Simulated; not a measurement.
# La2Ge2Ti2Na5SCoO2, PBE: a self-consistent calculation at fixed positions

Program: an electronic-structure code (development build), plane waves with its own PAW datasets. The cell is a stack of two films. It was generated, and needn't be a real material.

## Input

Lengths are in Å, energies in eV and positions fractional. Keys for the starting density, mixing and convergence are left out.

```yaml
crystal:
  lattice:
    - [4.34124, -0.001247, 0.000209]
    - [-0.002411, 8.394297, 0.001692]
    - [0.000434, 0.001818, 9.021077]
  atoms:
    - { symbol: La, position: [0.559311, 0.05151, 0.28375] }
    - { symbol: La, position: [0.082243, 0.426741, 0.217401] }
    - { symbol: Ge, position: [0.551511, 0.574179, 0.043506] }
    - { symbol: Ge, position: [0.074455, 0.108976, 0.046667] }
    - { symbol: Ti, position: [0.040131, 0.786923, 0.147545] }
    - { symbol: Ti, position: [0.582389, 0.693739, 0.357628] }
    - { symbol: Na, position: [0.163033, 0.224435, 0.83033] }
    - { symbol: S, position: [0.6814, 0.237189, 0.57964] }
    - { symbol: Na, position: [0.159464, 0.473608, 0.577473] }
    - { symbol: Na, position: [0.677397, 0.491043, 0.819734] }
    - { symbol: Na, position: [0.20024, 0.986289, 0.57239] }
    - { symbol: Na, position: [0.684367, 0.007527, 0.832003] }
    - { symbol: Co, position: [0.147598, 0.752421, 0.82716] }
    - { symbol: O, position: [0.20877, 0.5199, 0.820407] }
    - { symbol: O, position: [0.173402, 0.957867, 0.827321] }
kpoints:
  mp_grid: { grid: [4, 2, 2], shift: [0.5, 0.0, 0.5] }
magnetization:
  spin_polarized: false
scf:
  occupations: { method: fermi_dirac }
  lower_state_search: "off"
hamiltonian:
  pseudopotentials: { kind: paw }
  xc: pbe
basis:
  ecutwfc: 420
```

## Result

- Free energy: -40682.1416 eV per cell, -2712.1428 eV per atom (its zero depends on the PAW datasets)
- Energy extrapolated to zero smearing: -40681.8589 eV per cell
- Valence electrons: 154
- k-points at the start of the run: 8
- Spin: not polarised

Electrons near each atom are the smooth valence density's integral over a sphere (radii in Å: La 1.40, Ge 1.40, Ti 1.40, Na 1.40, S 1.32, Co 1.39, O 0.95). The spheres may overlap, only waves up to 11 Å⁻¹ are summed, and the values aren't ionic charges.

| Atom | Electrons |
|---|---|
| La 1 | 8.27 |
| La 2 | 8.32 |
| Ge 3 | 12.92 |
| Ge 4 | 13.01 |
| Ti 5 | 10.62 |
| Ti 6 | 10.63 |
| Na 7 | 8.61 |
| S 8 | 5.22 |
| Na 9 | 8.38 |
| Na 10 | 8.78 |
| Na 11 | 8.34 |
| Na 12 | 8.53 |
| Co 13 | 17.03 |
| O 14 | 5.59 |
| O 15 | 5.68 |

Long-wave Fourier components of the smooth valence density, as its integral over the cell times exp(-iG·r), in electrons:

| h k l | d, Å | Re | Im |
|---|---|---|---|
| 0 0 1 | 9.021 | 30.1 | 14.0 |
| 0 1 0 | 8.394 | -0.40 | 14.8 |
| 0 1 1 | 6.146 | 3.46 | 8.01 |
| 0 1 -1 | 6.144 | -3.69 | 5.10 |
| 0 0 2 | 4.511 | -13.7 | 11.1 |
| 1 0 0 | 4.341 | 14.7 | -24.0 |
| 0 2 0 | 4.197 | 16.3 | -18.3 |
| 0 1 2 | 3.974 | -12.1 | -7.44 |
| 0 1 -2 | 3.973 | 11.8 | -11.1 |
| 1 0 1 | 3.912 | 28.5 | 6.07 |
| 1 0 -1 | 3.912 | -5.12 | -14.2 |
| 1 -1 0 | 3.857 | 8.79 | -2.06 |
| 1 1 0 | 3.855 | 15.5 | -8.75 |
| 0 2 1 | 3.806 | -7.38 | -5.85 |

This state isn't known to be the ground state.
